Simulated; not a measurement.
# Co2B6V2, PBE: a self-consistent calculation at fixed positions

Program: an electronic-structure code (development build), plane waves with its own PAW datasets. The cell is strained, with displaced atoms. It was generated, and needn't be a real material.

## Input

Lengths are in Å, energies in eV and positions fractional. Keys for the starting density, mixing and convergence are left out.

```yaml
crystal:
  lattice:
    - [2.900525, 0.099745, 0.019669]
    - [1.162348, -9.019629, -0.196366]
    - [-0.019281, -0.070026, -3.08406]
  atoms:
    - { symbol: Co, position: [0.193072, 0.59676, 0.749924] }
    - { symbol: Co, position: [0.808282, 0.412245, 0.249135] }
    - { symbol: B, position: [0.658223, 0.690822, 0.766966] }
    - { symbol: B, position: [0.348817, 0.297213, 0.222698] }
    - { symbol: V, position: [0.930519, 0.149789, 0.787003] }
    - { symbol: V, position: [0.075143, 0.857649, 0.230105] }
    - { symbol: B, position: [0.324519, 0.351328, 0.745249] }
    - { symbol: B, position: [0.674992, 0.653412, 0.258576] }
    - { symbol: B, position: [0.531011, 0.945043, 0.765476] }
    - { symbol: B, position: [0.484402, 0.056764, 0.235549] }
kpoints:
  mp_grid: { grid: [6, 2, 6], shift: [0.0, 0.0, 0.5] }
magnetization:
  spin_polarized: false
scf:
  occupations: { method: fermi_dirac }
  lower_state_search: "off"
hamiltonian:
  pseudopotentials: { kind: paw }
  xc: pbe
basis:
  ecutwfc: 420
```

## Result

- Free energy: -17013.6936 eV per cell, -1701.3694 eV per atom (its zero depends on the PAW datasets)
- Energy extrapolated to zero smearing: -17013.6202 eV per cell
- Valence electrons: 78
- k-points at the start of the run: 36
- Spin: not polarised

Electrons near each atom are the smooth valence density's integral over a sphere (radii in Å: Co 1.39, B 1.15, V 1.40). The spheres may overlap, only waves up to 11 Å⁻¹ are summed, and the values aren't ionic charges.

| Atom | Electrons |
|---|---|
| Co 1 | 18.13 |
| Co 2 | 17.85 |
| B 3 | 4.48 |
| B 4 | 4.03 |
| V 5 | 12.72 |
| V 6 | 12.68 |
| B 7 | 3.55 |
| B 8 | 3.64 |
| B 9 | 3.19 |
| B 10 | 3.22 |

Long-wave Fourier components of the smooth valence density, as its integral over the cell times exp(-iG·r), in electrons:

| h k l | d, Å | Re | Im |
|---|---|---|---|
| 0 1 0 | 9.047 | -12.3 | 0.38 |
| 0 2 0 | 4.524 | 4.82 | -0.66 |
| 0 0 1 | 3.082 | 3.75 | -0.13 |
| 0 3 0 | 3.016 | -4.55 | 0.88 |
| 0 1 1 | 2.958 | -0.22 | -1.07 |
| 1 0 0 | 2.889 | 18.1 | -0.13 |
| 0 1 -1 | 2.878 | 4.12 | -0.75 |
| 1 1 0 | 2.830 | 14.4 | -0.65 |
| 1 -1 0 | 2.680 | -13.6 | -0.44 |
| 0 2 1 | 2.602 | 32.7 | -2.28 |
| 1 2 0 | 2.546 | -11.3 | 0.97 |
| 0 2 -1 | 2.495 | -33.2 | 1.05 |
| 1 -2 0 | 2.337 | 10.2 | 0.89 |
| 0 4 0 | 2.262 | -26.4 | 2.84 |

This state isn't known to be the ground state.
